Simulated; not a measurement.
# La2, r2SCAN: a self-consistent calculation at fixed positions

Program: an electronic-structure code (development build), plane waves with its own PAW datasets. The cell is a known structure type with other elements put in, at an estimated volume. It was generated, and needn't be a real material.

## Input

Lengths are in Å, energies in eV and positions fractional. Keys for the starting density, mixing and convergence are left out.

```yaml
crystal:
  lattice:
    - [1.949282, 3.37625, 0.0]
    - [-1.949282, 3.37625, 0.0]
    - [0.0, 0.0, 6.121545]
  atoms:
    - { symbol: La, position: [0.33333, 0.33334, 0.25] }
    - { symbol: La, position: [0.66666, 0.66667, 0.75] }
kpoints:
  mp_grid: { grid: [5, 5, 3], shift: [0.0, 0.0, 0.0] }
magnetization:
  spin_polarized: false
scf:
  occupations: { method: fermi_dirac, width: 0.0231 }
  lower_state_search: "off"
hamiltonian:
  pseudopotentials: { kind: paw }
  xc: r2scan
basis:
  ecutwfc: 500
```

## Result

- Free energy: -12529.3018 eV per cell, -6264.6509 eV per atom (its zero depends on the PAW datasets)
- Energy extrapolated to zero smearing: -12529.2992 eV per cell
- Valence electrons: 22
- k-points at the start of the run: 10
- Spin: not polarised

Electrons near each atom are the smooth valence density's integral over a sphere (radii in Å: La 1.40). The spheres may overlap, only waves up to 11 Å⁻¹ are summed, and the values aren't ionic charges.

| Atom | Electrons |
|---|---|
| La 1 | 8.20 |
| La 2 | 8.20 |

Long-wave Fourier components of the smooth valence density, as its integral over the cell times exp(-iG·r), in electrons:

| h k l | d, Å | Re | Im |
|---|---|---|---|
| 0 1 0 | 3.376 | -4.71 | 0.00 |
| 1 1 0 | 3.376 | -4.71 | 0.00 |
| 1 0 0 | 3.376 | -4.71 | 0.00 |
| 0 0 2 | 3.061 | -8.03 | 0.00 |
| 1 1 1 | 2.956 | 6.60 | 0.00 |
| 1 1 -1 | 2.956 | -6.60 | 0.00 |
| 0 1 1 | 2.956 | -6.60 | 0.00 |
| 0 1 -1 | 2.956 | 6.60 | 0.00 |
| 1 0 1 | 2.956 | -6.60 | 0.00 |
| 1 0 -1 | 2.956 | 6.60 | 0.00 |
| 0 1 2 | 2.268 | 2.24 | 0.00 |
| 0 1 -2 | 2.268 | 2.24 | 0.00 |
| 1 0 2 | 2.268 | 2.24 | 0.00 |
| 1 0 -2 | 2.268 | 2.24 | 0.00 |

This state isn't known to be the ground state.
